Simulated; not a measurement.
# Ti3O12Ba4, r2SCAN +U: a self-consistent calculation at fixed positions

Program: an electronic-structure code (development build), plane waves with its own PAW datasets. The cell is a crystal's, with a point defect. It was generated, and needn't be a real material.

## Input

Lengths are in Å, energies in eV and positions fractional. Keys for the starting density, mixing and convergence are left out.

```yaml
crystal:
  lattice:
    - [3.98529727, 3.98529727, 0.0]
    - [-3.98529727, 3.98529727, 0.0]
    - [0.0, 0.0, 7.97059454]
  atoms:
    - { symbol: Ti, position: [0.0, 0.0, 0.5] }
    - { symbol: Ti, position: [0.492682048, 0.492682048, 0.0] }
    - { symbol: Ti, position: [0.5, 0.5, 0.5] }
    - { symbol: O, position: [0.264492707, 0.735507293, 0.0] }
    - { symbol: O, position: [0.25, 0.75, 0.5] }
    - { symbol: O, position: [0.735507293, 0.264492707, 0.0] }
    - { symbol: O, position: [0.75, 0.25, 0.5] }
    - { symbol: O, position: [0.264492707, 0.264492707, 0.0] }
    - { symbol: O, position: [0.25, 0.25, 0.5] }
    - { symbol: O, position: [0.735507293, 0.735507293, 0.0], spin: 1.0 }
    - { symbol: O, position: [0.75, 0.75, 0.5] }
    - { symbol: O, position: [0.0, 0.0, 0.264492707] }
    - { symbol: O, position: [0.0, 0.0, 0.735507293] }
    - { symbol: O, position: [0.5, 0.5, 0.25] }
    - { symbol: O, position: [0.5, 0.5, 0.75] }
    - { symbol: Ba, position: [0.5, 0.0, 0.25] }
    - { symbol: Ba, position: [0.5, 0.0, 0.75] }
    - { symbol: Ba, position: [0.0, 0.5, 0.25] }
    - { symbol: Ba, position: [0.0, 0.5, 0.75] }
kpoints:
  mp_grid: { grid: [3, 3, 3], shift: [0.5, 0.5, 0.5] }
magnetization:
  spin_polarized: true
scf:
  occupations: { method: fermi_dirac }
hamiltonian:
  pseudopotentials: { kind: paw }
  xc: r2scan
  hubbard:
    projectors: all-electron-ortho-atomic
    sites: [{ species: O, l: p, u_eff: 5.04 }]
basis:
  ecutwfc: 500
total_charge: -3
```

## Result

- Free energy: -38167.1326 eV per cell, -2008.7965 eV per atom (its zero depends on the PAW datasets)
- Energy extrapolated to zero smearing: -38167.1322 eV per cell
- Valence electrons: 151
- k-points at the start of the run: 8
- Spin: collinear
- Total spin moment of the cell: about 1.0 μB

Electrons near each atom are the smooth valence density's integral over a sphere (radii in Å: Ti 1.40, O 0.95, Ba 1.40). The spheres may overlap, only waves up to 11 Å⁻¹ are summed, and the values aren't ionic charges. The spin moments are the program's own, from other spheres that don't overlap.

| Atom | Electrons | Spin moment, μB |
|---|---|---|
| Ti 1 | 12.14 | 0.00 |
| Ti 2 | 12.60 | -0.03 |
| Ti 3 | 11.70 | 0.00 |
| O 4 | 5.79 | 0.08 |
| O 5 | 5.87 | 0.00 |
| O 6 | 5.79 | 0.08 |
| O 7 | 5.87 | 0.00 |
| O 8 | 5.82 | -0.01 |
| O 9 | 5.87 | 0.00 |
| O 10 | 5.58 | 0.74 |
| O 11 | 5.87 | 0.00 |
| O 12 | 5.79 | 0.00 |
| O 13 | 5.79 | 0.00 |
| O 14 | 5.87 | 0.00 |
| O 15 | 5.87 | 0.00 |
| Ba 16 | 7.47 | 0.00 |
| Ba 17 | 7.47 | 0.00 |
| Ba 18 | 7.47 | 0.00 |
| Ba 19 | 7.47 | 0.00 |

Long-wave Fourier components of the smooth valence density, as its integral over the cell times exp(-iG·r), in electrons:

| h k l | d, Å | Re | Im |
|---|---|---|---|
| 0 0 1 | 7.971 | -11.6 | 0.00 |
| 0 1 0 | 5.636 | -11.7 | -0.66 |
| 1 0 0 | 5.636 | -11.7 | -0.66 |
| 0 1 1 | 4.602 | -12.1 | -0.68 |
| 0 1 -1 | 4.602 | -12.1 | -0.68 |
| 1 0 1 | 4.602 | -12.1 | -0.68 |
| 1 0 -1 | 4.602 | -12.1 | -0.68 |
| 0 0 2 | 3.985 | 25.9 | 0.00 |
| 1 1 0 | 3.985 | 26.5 | 0.82 |
| 1 -1 0 | 3.985 | 26.0 | 0.00 |
| 1 1 1 | 3.565 | -8.32 | 0.77 |
| 1 1 -1 | 3.565 | -8.32 | 0.77 |
| 1 -1 1 | 3.565 | -8.72 | 0.00 |
| 1 -1 -1 | 3.565 | -8.72 | 0.00 |

This state isn't known to be the ground state.
